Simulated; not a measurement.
# Ru6B4Th2, r2SCAN: a self-consistent calculation at fixed positions

Program: an electronic-structure code (development build), plane waves with its own PAW datasets. The cell is strained, with displaced atoms. It was generated, and needn't be a real material.

## Input

Lengths are in Å, energies in eV and positions fractional. Keys for the starting density, mixing and convergence are left out.

```yaml
crystal:
  lattice:
    - [5.683847, -0.030187, -0.00481]
    - [-2.870738, 4.898638, 3.173692]
    - [-0.005343, 0.005702, 6.333681]
  atoms:
    - { symbol: Ru, position: [0.508825, 0.997916, 0.246653] }
    - { symbol: Ru, position: [0.500389, 0.997432, 0.752775] }
    - { symbol: Ru, position: [0.494746, 0.51118, 0.989084] }
    - { symbol: Ru, position: [0.502515, 0.498816, 0.509109] }
    - { symbol: Ru, position: [0.995046, 0.515024, 0.004227] }
    - { symbol: Ru, position: [0.0031, 0.510632, 0.506766] }
    - { symbol: B, position: [0.314998, 0.664725, 0.163827] }
    - { symbol: B, position: [0.329264, 0.648909, 0.67953] }
    - { symbol: B, position: [0.649984, 0.314407, 0.339825] }
    - { symbol: B, position: [0.678306, 0.354839, 0.827444] }
    - { symbol: Th, position: [0.01136, 0.997221, 0.000942] }
    - { symbol: Th, position: [0.988544, 0.997089, 0.505322] }
kpoints:
  mp_grid: { grid: [4, 4, 4], shift: [0.5, 0.5, 0.5] }
magnetization:
  spin_polarized: false
scf:
  occupations: { method: fermi_dirac }
  lower_state_search: "off"
hamiltonian:
  pseudopotentials: { kind: paw }
  xc: r2scan
basis:
  ecutwfc: 500
```

## Result

- Free energy: -62465.2504 eV per cell, -5205.4375 eV per atom (its zero depends on the PAW datasets)
- Energy extrapolated to zero smearing: -62465.1153 eV per cell
- Valence electrons: 132
- k-points at the start of the run: 32
- Spin: not polarised

Electrons near each atom are the smooth valence density's integral over a sphere (radii in Å: Ru 1.40, B 1.15, Th 1.40). The spheres may overlap, only waves up to 11 Å⁻¹ are summed, and the values aren't ionic charges.

| Atom | Electrons |
|---|---|
| Ru 1 | 15.30 |
| Ru 2 | 15.33 |
| Ru 3 | 15.38 |
| Ru 4 | 15.32 |
| Ru 5 | 15.40 |
| Ru 6 | 15.34 |
| B 7 | 2.91 |
| B 8 | 2.95 |
| B 9 | 2.83 |
| B 10 | 2.91 |
| Th 11 | 8.59 |
| Th 12 | 8.58 |

Long-wave Fourier components of the smooth valence density, as its integral over the cell times exp(-iG·r), in electrons:

| h k l | d, Å | Re | Im |
|---|---|---|---|
| 0 1 1 | 5.317 | 0.12 | -0.47 |
| 0 0 1 | 5.309 | 0.57 | 2.36 |
| 1 -1 0 | 4.935 | -15.4 | -0.44 |
| 1 0 0 | 4.889 | -15.3 | 0.49 |
| 0 1 0 | 4.880 | -15.7 | 3.51 |
| 1 -1 -1 | 4.234 | -0.99 | -2.03 |
| 1 0 1 | 4.227 | 0.23 | -2.28 |
| 1 -2 -1 | 3.213 | -0.95 | -0.25 |
| 1 -1 1 | 3.206 | -0.14 | 1.50 |
| 1 1 1 | 3.184 | 0.74 | -0.08 |
| 1 0 -1 | 3.184 | -0.61 | 0.24 |
| 0 1 2 | 3.167 | -46.2 | 2.88 |
| 0 2 1 | 2.896 | 0.20 | 0.17 |
| 0 1 -1 | 2.892 | 0.46 | 2.92 |

This state isn't known to be the ground state.
